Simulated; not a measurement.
# Sm2Cl2Al2, PBE +U: a self-consistent calculation at fixed positions

Program: an electronic-structure code (development build), plane waves with its own PAW datasets. The cell is a known structure type with other elements put in, at an estimated volume. It was generated, and needn't be a real material.

## Input

Lengths are in Å, energies in eV and positions fractional. Keys for the starting density, mixing and convergence are left out.

```yaml
crystal:
  lattice:
    - [4.18922538, 0.0, 0.0]
    - [0.0, 4.18922538, 0.0]
    - [0.0, 0.0, 7.17085055]
  atoms:
    - { symbol: Sm, position: [0.0, 0.5, 0.169], spin: 5.0 }
    - { symbol: Sm, position: [0.5, 0.0, 0.831], spin: -5.0 }
    - { symbol: Cl, position: [0.0, 0.5, 0.616] }
    - { symbol: Cl, position: [0.5, 0.0, 0.384] }
    - { symbol: Al, position: [0.0, 0.0, 0.0] }
    - { symbol: Al, position: [0.5, 0.5, 0.0] }
kpoints:
  mp_grid: { grid: [4, 4, 3], shift: [0.5, 0.5, 0.5] }
magnetization:
  spin_polarized: true
scf:
  occupations: { method: fermi_dirac }
hamiltonian:
  pseudopotentials: { kind: paw }
  xc: pbe
  hubbard:
    projectors: all-electron-ortho-atomic
    sites: [{ species: Sm, l: f, u_eff: 4.0 }]
basis:
  ecutwfc: 420
```

## Result

- Free energy: -19717.2226 eV per cell, -3286.2038 eV per atom (its zero depends on the PAW datasets)
- Energy extrapolated to zero smearing: -19717.1532 eV per cell
- Valence electrons: 52
- k-points at the start of the run: 24 (the crystal's symmetry wasn't imposed)
- Spin: collinear
- Total spin moment of the cell: about 0.0 μB

Electrons near each atom are the smooth valence density's integral over a sphere (radii in Å: Sm 1.40, Cl 1.28, Al 1.40). The spheres may overlap, only waves up to 11 Å⁻¹ are summed, and the values aren't ionic charges. The spin moments are the program's own, from other spheres that don't overlap.

| Atom | Electrons | Spin moment, μB |
|---|---|---|
| Sm 1 | 14.29 | 5.44 |
| Sm 2 | 14.29 | -5.44 |
| Cl 3 | 6.14 | 0.05 |
| Cl 4 | 6.14 | -0.05 |
| Al 5 | 2.92 | 0.00 |
| Al 6 | 2.92 | 0.00 |

Long-wave Fourier components of the smooth valence density, as its integral over the cell times exp(-iG·r), in electrons:

| h k l | d, Å | Re | Im |
|---|---|---|---|
| 0 0 1 | 7.171 | 9.07 | 0.00 |
| 0 1 1 | 3.617 | 0.00 | 12.0 |
| 0 1 -1 | 3.617 | 0.00 | -12.0 |
| 1 0 1 | 3.617 | 0.00 | -12.0 |
| 1 0 -1 | 3.617 | 0.00 | 12.0 |
| 0 0 2 | 3.585 | -7.26 | 0.00 |
| 1 1 0 | 2.962 | -23.2 | 0.00 |
| 1 -1 0 | 2.962 | -23.2 | 0.00 |
| 1 1 1 | 2.738 | -2.64 | 0.00 |
| 1 1 -1 | 2.738 | -2.64 | 0.00 |
| 1 -1 1 | 2.738 | -2.65 | 0.00 |
| 1 -1 -1 | 2.738 | -2.63 | 0.00 |
| 0 1 2 | 2.724 | 0.00 | 19.5 |
| 0 1 -2 | 2.724 | 0.00 | -19.5 |

This state isn't known to be the ground state. An open f shell has many self-consistent states, and a run often ends in a higher one.
